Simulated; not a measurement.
# BiPb3, a composed functional: a self-consistent calculation at fixed positions

Program: an electronic-structure code (development build), plane waves with its own PAW datasets. The cell is a known structure type with other elements put in, at an estimated volume. It was generated, and needn't be a real material.

## Input

Lengths are in Å, energies in eV and positions fractional. Keys for the starting density, mixing and convergence are left out.

```yaml
crystal:
  lattice:
    - [4.870152, 0.0, 0.0]
    - [0.0, 4.870152, 0.0]
    - [0.0, 0.0, 4.870152]
  atoms:
    - { symbol: Bi, position: [0.0, 0.0, 0.0] }
    - { symbol: Pb, position: [0.0, 0.5, 0.5] }
    - { symbol: Pb, position: [0.5, 0.0, 0.5] }
    - { symbol: Pb, position: [0.5, 0.5, 0.0] }
kpoints:
  mp_grid: { grid: [2, 2, 2], shift: [0, 0, 0] }
magnetization:
  spin_polarized: false
scf:
  occupations: { method: fermi_dirac }
hamiltonian:
  pseudopotentials: { kind: paw }
  xc:
    exchange: pbe
    correlation: pbe
    exx: { coeff: 0.203, omega: 0.333 }
basis:
  ecutwfc: 420
```

## Result

The hybrid ran on the mesh above. Its free energy and density were then corrected to a 4×4×4 mesh, by adding the change that a PBE run showed between the two meshes.

- Free energy: -48127.3484 eV per cell, -12031.8371 eV per atom (its zero depends on the PAW datasets)
- Valence electrons: 57
- k-points at the start of the run: 4
- Spin: not polarised

Electrons near each atom are the smooth valence density's integral over a sphere (radii in Å: Bi 1.40, Pb 1.40). The spheres may overlap, only waves up to 11 Å⁻¹ are summed, and the values aren't ionic charges.

| Atom | Electrons |
|---|---|
| Bi 1 | 12.82 |
| Pb 2 | 11.98 |
| Pb 3 | 11.98 |
| Pb 4 | 11.98 |

Long-wave Fourier components of the smooth valence density, as its integral over the cell times exp(-iG·r), in electrons:

| h k l | d, Å | Re | Im |
|---|---|---|---|
| 0 0 1 | 4.870 | 0.75 | 0.00 |
| 0 1 0 | 4.870 | 0.75 | 0.00 |
| 1 0 0 | 4.870 | 0.75 | 0.00 |
| 0 1 1 | 3.444 | 0.55 | 0.00 |
| 0 1 -1 | 3.444 | 0.55 | 0.00 |
| 1 0 1 | 3.444 | 0.55 | 0.00 |
| 1 0 -1 | 3.444 | 0.55 | 0.00 |
| 1 1 0 | 3.444 | 0.55 | 0.00 |
| 1 -1 0 | 3.444 | 0.55 | 0.00 |
| 1 1 1 | 2.812 | 28.1 | 0.00 |
| 1 1 -1 | 2.812 | 28.1 | 0.00 |
| 1 -1 1 | 2.812 | 28.1 | 0.00 |
| 1 -1 -1 | 2.812 | 28.1 | 0.00 |
| 0 0 2 | 2.435 | 23.5 | 0.00 |

This state isn't known to be the ground state.
